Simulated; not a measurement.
# Ni12Ge4O4, PBE +U: a self-consistent calculation at fixed positions

Program: an electronic-structure code (development build), plane waves with its own PAW datasets. The cell is a known structure type with other elements put in, at an estimated volume. It was generated, and needn't be a real material.

## Input

Lengths are in Å, energies in eV and positions fractional. Keys for the starting density, mixing and convergence are left out.

```yaml
crystal:
  lattice:
    - [5.2416407, 5.2416407, 0.0]
    - [0.0, 5.2416407, 3.91245862]
    - [5.2416407, 0.0, 3.91245862]
  atoms:
    - { symbol: Ni, position: [0.42135, 0.28275, 0.78275], spin: 2.0 }
    - { symbol: Ni, position: [0.92135, 0.78275, 0.28275], spin: 2.0 }
    - { symbol: Ni, position: [0.28275, 0.51315, 0.42135], spin: 2.0 }
    - { symbol: Ni, position: [0.78275, 0.01315, 0.92135], spin: 2.0 }
    - { symbol: Ni, position: [0.01315, 0.28275, 0.78275], spin: 2.0 }
    - { symbol: Ni, position: [0.51315, 0.78275, 0.28275], spin: 2.0 }
    - { symbol: Ni, position: [0.28275, 0.92135, 0.01315], spin: 2.0 }
    - { symbol: Ni, position: [0.78275, 0.42135, 0.51315], spin: 2.0 }
    - { symbol: Ge, position: [0.476, 0.024, 0.524] }
    - { symbol: Ge, position: [0.976, 0.524, 0.024] }
    - { symbol: Ge, position: [0.024, 0.976, 0.476] }
    - { symbol: Ge, position: [0.524, 0.476, 0.976] }
    - { symbol: Ni, position: [0.25, 0.75, 0.75], spin: 2.0 }
    - { symbol: Ni, position: [0.75, 0.25, 0.25], spin: 2.0 }
    - { symbol: Ni, position: [0.25, 0.25, 0.25], spin: 2.0 }
    - { symbol: Ni, position: [0.75, 0.75, 0.75], spin: 2.0 }
    - { symbol: O, position: [0.0, 0.0, 0.0] }
    - { symbol: O, position: [0.5, 0.5, 0.5] }
    - { symbol: O, position: [0.0, 0.5, 0.5] }
    - { symbol: O, position: [0.5, 0.0, 0.0] }
kpoints:
  mp_grid: { grid: [4, 4, 4], shift: [0.0, 0.5, 0.5] }
magnetization:
  spin_polarized: true
scf:
  occupations: { method: fermi_dirac }
  lower_state_search: full
hamiltonian:
  pseudopotentials: { kind: paw }
  xc: pbe
  hubbard:
    projectors: all-electron-ortho-atomic
    sites: [{ species: Ni, l: d, u_eff: 6.67 }]
basis:
  ecutwfc: 420
```

## Result

- Free energy: -89490.5764 eV per cell, -4474.5288 eV per atom (its zero depends on the PAW datasets)
- Energy extrapolated to zero smearing: -89490.4943 eV per cell
- Valence electrons: 296
- k-points at the start of the run: 32 (the crystal's symmetry wasn't imposed)
- Spin: collinear

Electrons near each atom are the smooth valence density's integral over a sphere (radii in Å: Ni 1.38, Ge 1.40, O 0.95). The spheres may overlap, only waves up to 11 Å⁻¹ are summed, and the values aren't ionic charges. The spin moments are the program's own, from other spheres that don't overlap.

| Atom | Electrons | Spin moment, μB |
|---|---|---|
| Ni 1 | 18.28 | -0.80 |
| Ni 2 | 18.28 | -0.80 |
| Ni 3 | 18.28 | 0.80 |
| Ni 4 | 18.28 | 0.80 |
| Ni 5 | 18.28 | -0.80 |
| Ni 6 | 18.28 | -0.80 |
| Ni 7 | 18.28 | 0.80 |
| Ni 8 | 18.28 | 0.80 |
| Ge 9 | 13.21 | 0.03 |
| Ge 10 | 13.21 | 0.03 |
| Ge 11 | 13.21 | -0.03 |
| Ge 12 | 13.21 | -0.03 |
| Ni 13 | 18.13 | -0.82 |
| Ni 14 | 18.13 | -0.82 |
| Ni 15 | 18.13 | 0.82 |
| Ni 16 | 18.13 | 0.82 |
| O 17 | 5.88 | 0.03 |
| O 18 | 5.88 | 0.03 |
| O 19 | 5.88 | -0.03 |
| O 20 | 5.88 | -0.03 |

Long-wave Fourier components of the smooth valence density, as its integral over the cell times exp(-iG·r), in electrons:

| h k l | d, Å | Re | Im |
|---|---|---|---|
| 0 1 1 | 3.913 | 28.1 | 0.00 |
| 2 1 1 | 3.706 | 26.1 | 0.00 |
| 0 1 -1 | 3.706 | 26.1 | 0.00 |
| 1 0 -1 | 3.135 | 0.00 | -1.02 |
| 1 1 2 | 3.135 | 0.00 | -1.01 |
| 1 2 1 | 3.135 | 0.00 | 1.02 |
| 1 -1 0 | 3.135 | 0.00 | 1.01 |
| 0 0 2 | 2.691 | -8.79 | 38.1 |
| 0 2 0 | 2.691 | -8.79 | 38.1 |
| 2 0 0 | 2.691 | -8.79 | 38.1 |
| 2 2 2 | 2.691 | -8.79 | -38.1 |
| 2 0 2 | 2.621 | 16.9 | 0.00 |
| 2 2 0 | 2.621 | 16.9 | 0.00 |
| 1 -1 2 | 2.344 | -49.8 | 0.00 |

This state isn't known to be the ground state.
